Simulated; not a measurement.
# Mg2Al4O8N, BLYP: a self-consistent calculation at fixed positions

Program: an electronic-structure code (development build), plane waves with its own PAW datasets. The cell is a crystal's, with a point defect. It was generated, and needn't be a real material.

## Input

Lengths are in Å, energies in eV and positions fractional. Keys for the starting density, mixing and convergence are left out.

```yaml
crystal:
  lattice:
    - [0.31306, 3.955877, 4.508045]
    - [4.21092, 0.224152, 4.596953]
    - [4.162335, 3.9962, 0.272737]
  atoms:
    - { symbol: Mg, position: [0.994312, 0.999447, 0.004801] }
    - { symbol: Mg, position: [0.241015, 0.254486, 0.237674] }
    - { symbol: Al, position: [0.62688, 0.635014, 0.616782] }
    - { symbol: Al, position: [0.126007, 0.63401, 0.612886] }
    - { symbol: Al, position: [0.642168, 0.612744, 0.112503] }
    - { symbol: Al, position: [0.650053, 0.11819, 0.614684] }
    - { symbol: O, position: [0.381602, 0.40025, 0.37116] }
    - { symbol: O, position: [0.406593, 0.876025, 0.851145] }
    - { symbol: O, position: [0.401151, 0.380217, 0.842735] }
    - { symbol: O, position: [0.854261, 0.422496, 0.855738] }
    - { symbol: O, position: [0.855267, 0.379438, 0.379579] }
    - { symbol: O, position: [0.893968, 0.860007, 0.840347] }
    - { symbol: O, position: [0.381848, 0.842106, 0.393387] }
    - { symbol: O, position: [0.864159, 0.877616, 0.400361] }
    - { symbol: "N", position: [0.626174, 0.883333, 0.253191] }
kpoints:
  mp_grid: { grid: [4, 4, 4], shift: [0.5, 0.5, 0.0] }
magnetization:
  spin_polarized: false
scf:
  occupations: { method: fermi_dirac, width: 0.1141 }
  lower_state_search: "off"
hamiltonian:
  pseudopotentials: { kind: paw }
  xc: blyp
basis:
  ecutwfc: 420
```

## Result

- Free energy: -10968.4188 eV per cell, -731.2279 eV per atom (its zero depends on the PAW datasets)
- Energy extrapolated to zero smearing: -10968.3594 eV per cell
- Valence electrons: 85
- k-points at the start of the run: 32
- Spin: not polarised

Electrons near each atom are the smooth valence density's integral over a sphere (radii in Å: Mg 1.40, Al 1.40, O 0.95, N 1.02). The spheres may overlap, only waves up to 11 Å⁻¹ are summed, and the values aren't ionic charges.

| Atom | Electrons |
|---|---|
| Mg 1 | 10.14 |
| Mg 2 | 10.60 |
| Al 3 | 4.04 |
| Al 4 | 3.72 |
| Al 5 | 3.52 |
| Al 6 | 3.57 |
| O 7 | 5.80 |
| O 8 | 5.85 |
| O 9 | 5.85 |
| O 10 | 5.90 |
| O 11 | 5.91 |
| O 12 | 5.88 |
| O 13 | 6.10 |
| O 14 | 5.93 |
| N 15 | 5.44 |

Long-wave Fourier components of the smooth valence density, as its integral over the cell times exp(-iG·r), in electrons:

| h k l | d, Å | Re | Im |
|---|---|---|---|
| 1 1 1 | 5.024 | 3.21 | 7.87 |
| 0 1 0 | 4.655 | 6.37 | -0.44 |
| 0 0 1 | 4.626 | 3.02 | -7.37 |
| 1 0 0 | 4.540 | 1.78 | -0.15 |
| 1 1 0 | 4.401 | -2.75 | 0.70 |
| 0 1 1 | 4.013 | 0.49 | -3.72 |
| 1 0 1 | 3.855 | 1.90 | 1.30 |
| 1 2 1 | 3.097 | 13.4 | 3.40 |
| 2 1 1 | 2.960 | 11.4 | -0.39 |
| 1 1 2 | 2.874 | 17.9 | 0.52 |
| 1 0 -1 | 2.849 | 11.7 | -2.03 |
| 0 1 -1 | 2.844 | 12.5 | 0.52 |
| 2 2 1 | 2.714 | 5.98 | -8.99 |
| 1 -1 0 | 2.695 | 14.1 | 2.58 |

This state isn't known to be the ground state.
